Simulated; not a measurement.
# HfMn4Nb8, r2SCAN: a self-consistent calculation at fixed positions

Program: an electronic-structure code (development build), plane waves with its own PAW datasets. The cell is a known structure type with other elements put in, then strained and with its atoms displaced. It was generated, and needn't be a real material.

## Input

Lengths are in Å, energies in eV and positions fractional. Keys for the starting density, mixing and convergence are left out.

```yaml
crystal:
  lattice:
    - [-0.018046, 0.011247, 5.268576]
    - [4.666713, -4.583634, 2.608908]
    - [4.622692, 4.521568, -2.640179]
  atoms:
    - { symbol: Hf, position: [0.997432, 0.000681, 0.004031] }
    - { symbol: Mn, position: [0.513036, 0.007156, 0.507849] }
    - { symbol: Mn, position: [0.482435, 0.509666, 0.007222] }
    - { symbol: Mn, position: [0.006049, 0.991052, 0.495763] }
    - { symbol: Mn, position: [0.010773, 0.500365, 0.006293] }
    - { symbol: Nb, position: [0.503164, 0.780713, 0.793839] }
    - { symbol: Nb, position: [0.291065, 0.206767, 0.782891] }
    - { symbol: Nb, position: [0.502835, 0.221718, 0.21944] }
    - { symbol: Nb, position: [0.70365, 0.797317, 0.219481] }
    - { symbol: Nb, position: [0.002645, 0.340418, 0.338471] }
    - { symbol: Nb, position: [0.350877, 0.659588, 0.357587] }
    - { symbol: Nb, position: [0.994067, 0.662696, 0.658173] }
    - { symbol: Nb, position: [0.659815, 0.347073, 0.652735] }
kpoints:
  mp_grid: { grid: [4, 3, 3], shift: [0.5, 0.0, 0.5] }
magnetization:
  spin_polarized: false
scf:
  occupations: { method: gaussian, width: 0.0266 }
  lower_state_search: "off"
hamiltonian:
  pseudopotentials: { kind: paw }
  xc: r2scan
basis:
  ecutwfc: 500
```

## Result

- Free energy: -67854.7586 eV per cell, -5219.5968 eV per atom (its zero depends on the PAW datasets)
- Energy extrapolated to zero smearing: -67854.7562 eV per cell
- Valence electrons: 190
- k-points at the start of the run: 18
- Spin: not polarised

Electrons near each atom are the smooth valence density's integral over a sphere (radii in Å: Hf 1.40, Mn 1.40, Nb 1.40). The spheres may overlap, only waves up to 11 Å⁻¹ are summed, and the values aren't ionic charges.

| Atom | Electrons |
|---|---|
| Hf 1 | 23.72 |
| Mn 2 | 14.86 |
| Mn 3 | 14.82 |
| Mn 4 | 14.86 |
| Mn 5 | 14.80 |
| Nb 6 | 11.54 |
| Nb 7 | 11.47 |
| Nb 8 | 11.57 |
| Nb 9 | 11.52 |
| Nb 10 | 11.30 |
| Nb 11 | 11.35 |
| Nb 12 | 11.32 |
| Nb 13 | 11.32 |

Long-wave Fourier components of the smooth valence density, as its integral over the cell times exp(-iG·r), in electrons:

| h k l | d, Å | Re | Im |
|---|---|---|---|
| 0 1 0 | 6.550 | 9.62 | 1.19 |
| 0 0 1 | 6.463 | 7.67 | -1.39 |
| 0 1 1 | 4.644 | -16.7 | 0.84 |
| 1 0 -1 | 4.596 | 7.27 | -1.62 |
| 1 0 0 | 4.570 | 5.36 | -0.50 |
| 1 1 0 | 4.569 | 7.28 | 2.57 |
| 0 1 -1 | 4.558 | -14.3 | 0.02 |
| 1 1 -1 | 4.553 | 5.93 | 1.23 |
| 1 -1 -1 | 3.278 | 12.1 | 4.97 |
| 0 2 0 | 3.275 | 23.5 | -0.39 |
| 1 -1 0 | 3.253 | 15.0 | 2.64 |
| 1 2 0 | 3.253 | 13.7 | 2.41 |
| 1 0 -2 | 3.250 | 13.8 | -1.46 |
| 1 1 1 | 3.237 | 13.9 | -1.61 |

This state isn't known to be the ground state.
